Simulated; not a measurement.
# Bi2IO4LuP, r2SCAN0: a self-consistent calculation at fixed positions

Program: an electronic-structure code (development build), plane waves with its own PAW datasets. The cell is a crystal's, with a point defect. It was generated, and needn't be a real material.

## Input

Lengths are in Å, energies in eV and positions fractional. Keys for the starting density, mixing and convergence are left out.

```yaml
crystal:
  lattice:
    - [3.948249, -0.014865, -0.007153]
    - [-0.014865, 3.986106, 0.002981]
    - [-0.017634, 0.007349, 9.624459]
  atoms:
    - { symbol: Bi, position: [0.521511, 0.495131, 0.733036] }
    - { symbol: Bi, position: [0.485191, 0.486146, 0.247397] }
    - { symbol: I, position: [0.009817, 0.014494, 0.501051] }
    - { symbol: O, position: [0.490003, 0.014497, 0.847022] }
    - { symbol: O, position: [0.977368, 0.494615, 0.861154] }
    - { symbol: O, position: [0.515279, 0.96929, 0.149968] }
    - { symbol: O, position: [0.014631, 0.513344, 0.146631] }
    - { symbol: Lu, position: [0.983461, 0.010634, 0.999059] }
    - { symbol: P, position: [0.545455, 0.351406, 0.483118] }
kpoints:
  mp_grid: { grid: [3, 3, 1], shift: [0, 0, 0] }
magnetization:
  spin_polarized: false
scf:
  occupations: { method: fermi_dirac }
hamiltonian:
  pseudopotentials: { kind: paw }
  xc: r2scan0
basis:
  ecutwfc: 500
```

## Result

The hybrid ran on the mesh above. Its free energy and density were then corrected to a 5×5×2 mesh, by adding the change that an r2SCAN run showed between the two meshes.

- Free energy: -50113.7305 eV per cell, -5568.1923 eV per atom (its zero depends on the PAW datasets)
- Valence electrons: 101
- k-points at the start of the run: 5
- Spin: not polarised

Electrons near each atom are the smooth valence density's integral over a sphere (radii in Å: Bi 1.40, I 1.40, O 0.95, Lu 1.40, P 1.39). The spheres may overlap, only waves up to 11 Å⁻¹ are summed, and the values aren't ionic charges.

| Atom | Electrons |
|---|---|
| Bi 1 | 12.81 |
| Bi 2 | 13.02 |
| I 3 | 15.30 |
| O 4 | 5.70 |
| O 5 | 5.71 |
| O 6 | 5.74 |
| O 7 | 5.75 |
| Lu 8 | 22.68 |
| P 9 | 5.21 |

Long-wave Fourier components of the smooth valence density, as its integral over the cell times exp(-iG·r), in electrons:

| h k l | d, Å | Re | Im |
|---|---|---|---|
| 0 0 1 | 9.624 | 16.3 | -0.40 |
| 0 0 2 | 4.812 | 9.63 | -1.85 |
| 0 1 0 | 3.986 | 10.2 | -5.07 |
| 1 0 0 | 3.948 | 9.16 | 2.92 |
| 0 1 1 | 3.685 | 10.1 | 2.97 |
| 0 1 -1 | 3.681 | 8.37 | 1.70 |
| 1 0 -1 | 3.657 | 13.3 | 1.81 |
| 1 0 1 | 3.648 | 8.79 | 2.38 |
| 0 0 3 | 3.208 | -10.2 | 0.71 |
| 0 1 2 | 3.072 | 43.4 | -1.18 |
| 0 1 -2 | 3.067 | 39.3 | -4.59 |
| 1 0 -2 | 3.058 | 42.7 | -0.38 |
| 1 0 2 | 3.047 | 42.0 | 3.14 |
| 1 -1 0 | 2.816 | 23.7 | 0.56 |

This state isn't known to be the ground state.
